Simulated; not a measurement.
# Cu2Eu2O4Ti2Ge2Tb2, PBE: a self-consistent calculation at fixed positions

Program: an electronic-structure code (development build), plane waves with its own PAW datasets. The cell is a stack of two films. It was generated, and needn't be a real material.

## Input

Lengths are in Å, energies in eV and positions fractional. Keys for the starting density, mixing and convergence are left out.

```yaml
crystal:
  lattice:
    - [3.858555, -0.013165, -0.03043]
    - [0.025238, -7.452588, 0.073464]
    - [-0.073729, -0.092849, 9.496215]
  atoms:
    - { symbol: Cu, position: [0.179985, 0.270722, 0.182965] }
    - { symbol: Cu, position: [0.735235, 0.553082, 0.434824] }
    - { symbol: Eu, position: [0.194388, 0.771642, 0.199171] }
    - { symbol: Eu, position: [0.69596, 0.038139, 0.421604] }
    - { symbol: O, position: [0.742565, 0.796732, 0.049823] }
    - { symbol: O, position: [0.203344, 0.068872, 0.312638] }
    - { symbol: O, position: [0.205337, 0.480163, 0.088174] }
    - { symbol: O, position: [0.668182, 0.747851, 0.348824] }
    - { symbol: Ti, position: [0.393353, 0.621816, 0.650544] }
    - { symbol: Ti, position: [0.894792, 0.639597, 0.881923] }
    - { symbol: Ge, position: [0.880853, 0.880702, 0.642448] }
    - { symbol: Ge, position: [0.404544, 0.362182, 0.863152] }
    - { symbol: Tb, position: [0.856336, 0.312752, 0.654767] }
    - { symbol: Tb, position: [0.382737, 0.949382, 0.886498] }
kpoints:
  mp_grid: { grid: [5, 3, 2], shift: [0.0, 0.0, 0.0] }
magnetization:
  spin_polarized: false
scf:
  occupations: { method: fermi_dirac }
  lower_state_search: "off"
hamiltonian:
  pseudopotentials: { kind: paw }
  xc: pbe
basis:
  ecutwfc: 420
```

## Result

- Free energy: -66511.5869 eV per cell, -4750.8276 eV per atom (its zero depends on the PAW datasets)
- Energy extrapolated to zero smearing: -66510.0400 eV per cell
- Valence electrons: 186
- k-points at the start of the run: 16
- Spin: not polarised

Electrons near each atom are the smooth valence density's integral over a sphere (radii in Å: Cu 1.40, Eu 1.40, O 0.95, Ti 1.40, Ge 1.40, Tb 1.40). The spheres may overlap, only waves up to 11 Å⁻¹ are summed, and the values aren't ionic charges.

| Atom | Electrons |
|---|---|
| Cu 1 | 18.85 |
| Cu 2 | 19.25 |
| Eu 3 | 14.85 |
| Eu 4 | 15.10 |
| O 5 | 5.65 |
| O 6 | 5.70 |
| O 7 | 5.57 |
| O 8 | 5.80 |
| Ti 9 | 10.85 |
| Ti 10 | 10.81 |
| Ge 11 | 13.16 |
| Ge 12 | 12.93 |
| Tb 13 | 17.05 |
| Tb 14 | 16.95 |

Long-wave Fourier components of the smooth valence density, as its integral over the cell times exp(-iG·r), in electrons:

| h k l | d, Å | Re | Im |
|---|---|---|---|
| 0 0 1 | 9.494 | -7.98 | 2.24 |
| 0 1 0 | 7.451 | -5.66 | 11.9 |
| 0 1 1 | 5.918 | 1.53 | -6.82 |
| 0 1 -1 | 5.806 | 0.96 | 5.87 |
| 0 0 2 | 4.747 | -11.8 | 5.12 |
| 0 1 2 | 4.040 | -12.4 | 19.9 |
| 0 1 -2 | 3.968 | 5.29 | 0.79 |
| 1 0 0 | 3.858 | 2.88 | 4.29 |
| 0 2 0 | 3.726 | -5.51 | 14.7 |
| 1 0 -1 | 3.594 | 12.9 | -38.4 |
| 1 0 1 | 3.555 | -20.3 | -54.9 |
| 0 2 1 | 3.492 | -36.0 | 32.2 |
| 0 2 -1 | 3.445 | 0.95 | 8.49 |
| 1 1 0 | 3.436 | -18.3 | -8.92 |

This state isn't known to be the ground state.
